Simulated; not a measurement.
# Pd2Mn6N2, a composed functional: a self-consistent calculation at fixed positions

Program: an electronic-structure code (development build), plane waves with its own PAW datasets. The cell is strained, with displaced atoms. It was generated, and needn't be a real material.

## Input

Lengths are in Å, energies in eV and positions fractional. Keys for the starting density, mixing and convergence are left out.

```yaml
crystal:
  lattice:
    - [4.028502, -0.003433, -3.983138]
    - [-0.018947, 4.037121, -0.015514]
    - [4.047882, -0.034462, 4.002519]
  atoms:
    - { symbol: Pd, position: [0.993853, 0.994075, 0.008616] }
    - { symbol: Pd, position: [0.483956, 0.99285, 0.504066] }
    - { symbol: Mn, position: [0.244474, 0.500908, 0.743153] }
    - { symbol: Mn, position: [0.735285, 0.503511, 0.244414] }
    - { symbol: Mn, position: [0.007492, 0.002468, 0.475576] }
    - { symbol: Mn, position: [0.497266, 0.012242, 0.990835] }
    - { symbol: Mn, position: [0.260926, 0.518169, 0.25033] }
    - { symbol: Mn, position: [0.751784, 0.500998, 0.763657] }
    - { symbol: "N", position: [0.000606, 0.491691, 0.506534] }
    - { symbol: "N", position: [0.505761, 0.514949, 0.007145] }
kpoints:
  mp_grid: { grid: [3, 5, 3], shift: [0.0, 0.5, 0.0] }
magnetization:
  spin_polarized: false
scf:
  occupations: { method: gaussian, width: 0.0674 }
  lower_state_search: "off"
hamiltonian:
  pseudopotentials: { kind: paw }
  xc: { exchange: r2scan, correlation: pbe }
basis:
  ecutwfc: 500
```

## Result

- Free energy: -38155.3507 eV per cell, -3815.5351 eV per atom (its zero depends on the PAW datasets)
- Energy extrapolated to zero smearing: -38155.3300 eV per cell
- Valence electrons: 136
- k-points at the start of the run: 23
- Spin: not polarised

Electrons near each atom are the smooth valence density's integral over a sphere (radii in Å: Pd 1.40, Mn 1.40, N 1.02). The spheres may overlap, only waves up to 11 Å⁻¹ are summed, and the values aren't ionic charges.

| Atom | Electrons |
|---|---|
| Pd 1 | 17.27 |
| Pd 2 | 17.28 |
| Mn 3 | 14.60 |
| Mn 4 | 14.69 |
| Mn 5 | 14.59 |
| Mn 6 | 14.61 |
| Mn 7 | 14.68 |
| Mn 8 | 14.65 |
| N 9 | 5.02 |
| N 10 | 5.12 |

Long-wave Fourier components of the smooth valence density, as its integral over the cell times exp(-iG·r), in electrons:

| h k l | d, Å | Re | Im |
|---|---|---|---|
| 0 0 1 | 5.692 | 1.13 | -1.80 |
| 1 0 0 | 5.665 | -1.48 | -1.72 |
| 1 0 1 | 4.038 | -3.84 | 3.69 |
| 0 1 0 | 4.037 | -3.83 | 1.99 |
| 1 0 -1 | 3.993 | -3.82 | 5.28 |
| 0 1 -1 | 3.312 | -2.18 | 1.19 |
| 1 -1 0 | 3.289 | 0.32 | -1.61 |
| 1 1 0 | 3.286 | 2.33 | -1.70 |
| 0 1 1 | 3.274 | 0.67 | -1.66 |
| 1 -1 1 | 2.868 | 8.92 | -6.17 |
| 1 1 -1 | 2.850 | 8.79 | 8.08 |
| 0 0 2 | 2.846 | 8.15 | 2.02 |
| 1 1 1 | 2.842 | 8.33 | -4.56 |
| 2 0 0 | 2.832 | 8.50 | 1.26 |

This state isn't known to be the ground state.
